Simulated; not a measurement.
# B2, a composed functional: a self-consistent calculation at fixed positions

Program: an electronic-structure code (development build), plane waves with its own PAW datasets. The system is an isolated atom, molecule or cluster in a periodic box.

## Input

Lengths are in Å, energies in eV and positions fractional. Keys for the starting density, mixing and convergence are left out.

```yaml
crystal:
  lattice:
    - [12.44409, 0.0, 0.0]
    - [0.0, 10.821231, 0.0]
    - [0.0, 0.0, 8.633102]
  atoms:
    - { symbol: B, position: [0.220329, 0.71846, 0.862424] }
    - { symbol: B, position: [0.353934, 0.743868, 0.839989] }
kpoints:
  mp_grid: { grid: [1, 1, 1], shift: [0.0, 0.0, 0.0] }
magnetization:
  spin_polarized: false
scf:
  occupations: { method: fermi_dirac, width: 0.0217 }
  lower_state_search: "off"
hamiltonian:
  pseudopotentials: { kind: paw }
  xc: { exchange: rpw86, correlation: pbe }
basis:
  ecutwfc: 420
```

## Result

- Free energy: -307.6864 eV per cell, -153.8432 eV per atom (its zero depends on the PAW datasets)
- Energy extrapolated to zero smearing: -307.6521 eV per cell
- Valence electrons: 6
- k-points at the start of the run: 1
- Spin: not polarised

Electrons near each atom are the smooth valence density's integral over a sphere (radii in Å: B 1.15). The spheres may overlap, only waves up to 11 Å⁻¹ are summed, and the values aren't ionic charges.

| Atom | Electrons |
|---|---|
| B 1 | 2.23 |
| B 2 | 2.23 |

Long-wave Fourier components of the smooth valence density, as its integral over the cell times exp(-iG·r), in electrons:

| h k l | d, Å | Re | Im |
|---|---|---|---|
| 1 0 0 | 12.444 | -1.20 | -5.05 |
| 0 1 0 | 10.821 | -0.65 | 5.50 |
| 0 0 1 | 8.633 | 3.15 | 4.27 |
| 1 1 0 | 8.166 | 4.60 | -0.53 |
| 1 -1 0 | 8.166 | -4.65 | 1.71 |
| 1 0 1 | 7.093 | 3.06 | -3.62 |
| 1 0 -1 | 7.093 | -4.11 | -1.75 |
| 0 1 1 | 6.749 | -4.29 | 2.44 |
| 0 1 -1 | 6.749 | 3.56 | 3.34 |
| 2 0 0 | 6.222 | -2.92 | 1.47 |
| 1 1 1 | 5.932 | 2.91 | 3.12 |
| 1 1 -1 | 5.932 | 1.98 | -3.44 |
| 1 -1 1 | 5.932 | -3.76 | -2.48 |
| 1 -1 -1 | 5.932 | -1.21 | 4.13 |

This state isn't known to be the ground state.
